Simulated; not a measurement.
# RuGa, PBE: a self-consistent calculation at fixed positions

Program: an electronic-structure code (development build), plane waves with its own PAW datasets. The cell is a known structure type with other elements put in, then strained and with its atoms displaced. It was generated, and needn't be a real material.

## Input

Lengths are in Å, energies in eV and positions fractional. Keys for the starting density, mixing and convergence are left out.

```yaml
crystal:
  lattice:
    - [2.912225, -0.023657, 0.03038]
    - [-0.023657, 2.938543, -0.064739]
    - [0.03038, -0.064739, 2.951223]
  atoms:
    - { symbol: Ru, position: [0.517528, 0.447926, 0.442524] }
    - { symbol: Ga, position: [0.969837, 0.000255, 0.02898] }
kpoints:
  mp_grid: { grid: [6, 6, 6], shift: [0.0, 0.0, 0.0] }
magnetization:
  spin_polarized: false
scf:
  occupations: { method: fermi_dirac }
  lower_state_search: "off"
hamiltonian:
  pseudopotentials: { kind: paw }
  xc: pbe
basis:
  ecutwfc: 420
```

## Result

- Free energy: -9661.3634 eV per cell, -4830.6817 eV per atom (its zero depends on the PAW datasets)
- Energy extrapolated to zero smearing: -9661.3381 eV per cell
- Valence electrons: 29
- k-points at the start of the run: 112
- Spin: not polarised

Electrons near each atom are the smooth valence density's integral over a sphere (radii in Å: Ru 1.40, Ga 1.40). The spheres may overlap, only waves up to 11 Å⁻¹ are summed, and the values aren't ionic charges.

| Atom | Electrons |
|---|---|
| Ru 1 | 15.66 |
| Ga 2 | 12.96 |

Long-wave Fourier components of the smooth valence density, as the integral over the cell of the density times exp(-iG·r), in electrons:

| h k l | d, Å | Re | Im |
|---|---|---|---|
| 0 0 1 | 2.949 | -0.08 | -5.08 |
| 0 1 0 | 2.936 | -0.03 | -3.12 |
| 1 0 0 | 2.912 | -0.61 | 2.76 |
| 0 1 -1 | 2.128 | 13.5 | 1.09 |
| 1 0 1 | 2.093 | 13.2 | 1.59 |
| 1 -1 0 | 2.084 | 12.6 | -1.24 |
| 1 1 0 | 2.052 | 12.8 | 2.61 |
| 1 0 -1 | 2.051 | 11.9 | -0.15 |
| 0 1 1 | 2.037 | 11.5 | 2.47 |
| 1 -1 1 | 1.739 | 1.72 | 0.40 |
| 1 1 -1 | 1.697 | 1.43 | 2.79 |
| 1 1 1 | 1.671 | 2.52 | -2.20 |
| 1 -1 -1 | 1.666 | 2.69 | 5.06 |
| 0 0 2 | 1.474 | 7.11 | 0.06 |

This state isn't known to be the ground state.
